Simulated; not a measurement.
# Ni10Cu4Fe2, PBEsol: a self-consistent calculation at fixed positions

Program: an electronic-structure code (development build), plane waves with its own PAW datasets. The cell is a known structure type with other elements put in, at an estimated volume. It was generated, and needn't be a real material.

## Input

Lengths are in Å, energies in eV and positions fractional. Keys for the starting density, mixing and convergence are left out.

```yaml
crystal:
  lattice:
    - [0.0, 0.0, 4.46346645]
    - [4.47035909, -4.47035909, 2.23173323]
    - [4.47035909, 4.47035909, -2.23173323]
  atoms:
    - { symbol: Ni, position: [0.75, 0.5, 0.5] }
    - { symbol: Ni, position: [0.25, 0.5, 0.5] }
    - { symbol: Cu, position: [0.6608, 0.5, 0.8216] }
    - { symbol: Cu, position: [0.1608, 0.1784, 0.5] }
    - { symbol: Cu, position: [0.3392, 0.5, 0.1784] }
    - { symbol: Cu, position: [0.8392, 0.8216, 0.5] }
    - { symbol: Ni, position: [0.2204, 0.8541, 0.2949] }
    - { symbol: Ni, position: [0.0745, 0.7051, 0.8541] }
    - { symbol: Ni, position: [0.7796, 0.1459, 0.7051] }
    - { symbol: Ni, position: [0.9255, 0.2949, 0.1459] }
    - { symbol: Ni, position: [0.2796, 0.2949, 0.8541] }
    - { symbol: Ni, position: [0.4255, 0.8541, 0.7051] }
    - { symbol: Ni, position: [0.7204, 0.7051, 0.1459] }
    - { symbol: Ni, position: [0.5745, 0.1459, 0.2949] }
    - { symbol: Fe, position: [0.25, 0.0, 0.0] }
    - { symbol: Fe, position: [0.75, 0.0, 0.0] }
kpoints:
  mp_grid: { grid: [5, 3, 3], shift: [0.5, 0.0, 0.0] }
magnetization:
  spin_polarized: false
scf:
  occupations: { method: fermi_dirac, width: 0.0134 }
  lower_state_search: "off"
hamiltonian:
  pseudopotentials: { kind: paw }
  xc: pbesol
basis:
  ecutwfc: 420
```

## Result

- Free energy: -93298.2763 eV per cell, -5831.1423 eV per atom (its zero depends on the PAW datasets)
- Energy extrapolated to zero smearing: -93298.2687 eV per cell
- Valence electrons: 288
- k-points at the start of the run: 16
- Spin: not polarised

Electrons near each atom are the smooth valence density's integral over a sphere (radii in Å: Ni 1.38, Cu 1.40, Fe 1.40). The spheres may overlap, only waves up to 11 Å⁻¹ are summed, and the values aren't ionic charges.

| Atom | Electrons |
|---|---|
| Ni 1 | 18.08 |
| Ni 2 | 18.08 |
| Cu 3 | 19.03 |
| Cu 4 | 19.03 |
| Cu 5 | 19.03 |
| Cu 6 | 19.03 |
| Ni 7 | 17.82 |
| Ni 8 | 17.82 |
| Ni 9 | 17.82 |
| Ni 10 | 17.82 |
| Ni 11 | 17.82 |
| Ni 12 | 17.82 |
| Ni 13 | 17.82 |
| Ni 14 | 17.82 |
| Fe 15 | 16.42 |
| Fe 16 | 16.42 |

Long-wave Fourier components of the smooth valence density, as its integral over the cell times exp(-iG·r), in electrons:

| h k l | d, Å | Re | Im |
|---|---|---|---|
| 0 0 1 | 6.322 | -2.09 | 0.00 |
| 0 1 0 | 6.322 | -2.09 | 0.00 |
| 0 1 1 | 4.470 | 8.31 | 0.00 |
| 0 1 -1 | 4.470 | 8.31 | 0.00 |
| 0 0 2 | 3.161 | 1.07 | 0.00 |
| 0 2 0 | 3.161 | 1.07 | 0.00 |
| 1 0 1 | 2.978 | -10.3 | 0.00 |
| 1 0 -2 | 2.978 | 10.3 | 0.00 |
| 1 1 1 | 2.978 | 10.3 | 0.00 |
| 1 1 -2 | 2.978 | -10.3 | 0.00 |
| 1 2 0 | 2.978 | -10.3 | 0.00 |
| 1 2 -1 | 2.978 | 10.3 | 0.00 |
| 1 -1 0 | 2.978 | 10.3 | 0.00 |
| 1 -1 -1 | 2.978 | -10.3 | 0.00 |

This state isn't known to be the ground state.
